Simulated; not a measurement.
# SnZr2Sb3, PBEsol: a self-consistent calculation at fixed positions

Program: an electronic-structure code (development build), plane waves with its own PAW datasets. The cell is a known structure type with other elements put in, at an estimated volume, with no exact symmetry. It was generated, and needn't be a real material.

## Input

Lengths are in Å, energies in eV and positions fractional. Keys for the starting density, mixing and convergence are left out.

```yaml
crystal:
  lattice:
    - [4.08036635, -0.05141576, 0.13351545]
    - [-0.05141576, 4.03868069, -0.15178098]
    - [0.29469012, -0.33500549, 8.63130167]
  atoms:
    - { symbol: Sn, position: [0.005912, 0.020285, 0.006363] }
    - { symbol: Zr, position: [0.009716, 0.498298, 0.726839] }
    - { symbol: Zr, position: [0.51728, 0.018025, 0.263606] }
    - { symbol: Sb, position: [0.487782, 0.500306, 0.992712] }
    - { symbol: Sb, position: [0.957801, 0.521052, 0.394242] }
    - { symbol: Sb, position: [0.484475, 0.997652, 0.613996] }
kpoints:
  mp_grid: { grid: [5, 5, 2], shift: [0.5, 0.5, 0.0] }
magnetization:
  spin_polarized: false
scf:
  occupations: { method: fermi_dirac, width: 0.08 }
  lower_state_search: "off"
hamiltonian:
  pseudopotentials: { kind: paw }
  xc: pbesol
basis:
  ecutwfc: 420
```

## Result

- Free energy: -33434.2861 eV per cell, -5572.3810 eV per atom (its zero depends on the PAW datasets)
- Energy extrapolated to zero smearing: -33434.2651 eV per cell
- Valence electrons: 83
- k-points at the start of the run: 26
- Spin: not polarised

Electrons near each atom are the smooth valence density's integral over a sphere (radii in Å: Sn 1.40, Zr 1.40, Sb 1.40). The spheres may overlap, only waves up to 11 Å⁻¹ are summed, and the values aren't ionic charges.

| Atom | Electrons |
|---|---|
| Sn 1 | 12.48 |
| Zr 2 | 10.03 |
| Zr 3 | 10.01 |
| Sb 4 | 13.30 |
| Sb 5 | 13.20 |
| Sb 6 | 13.21 |

Long-wave Fourier components of the smooth valence density, as its integral over the cell times exp(-iG·r), in electrons:

| h k l | d, Å | Re | Im |
|---|---|---|---|
| 0 0 1 | 8.599 | 2.82 | 0.59 |
| 0 0 2 | 4.300 | 9.90 | -0.99 |
| 1 0 0 | 4.073 | -1.05 | 1.00 |
| 0 1 0 | 4.029 | -0.82 | -0.61 |
| 1 0 1 | 3.777 | 2.37 | -1.84 |
| 0 1 -1 | 3.758 | -0.07 | -0.09 |
| 1 0 -1 | 3.591 | -4.81 | -2.94 |
| 0 1 1 | 3.547 | -0.18 | -4.13 |
| 1 0 2 | 3.058 | -3.10 | 12.3 |
| 0 1 -2 | 3.057 | -0.81 | 16.4 |
| 1 -1 0 | 2.896 | -11.3 | -2.24 |
| 0 0 3 | 2.866 | 28.0 | -0.08 |
| 1 0 -2 | 2.865 | 3.41 | -13.3 |
| 0 1 2 | 2.836 | -2.69 | -15.5 |

This state isn't known to be the ground state.
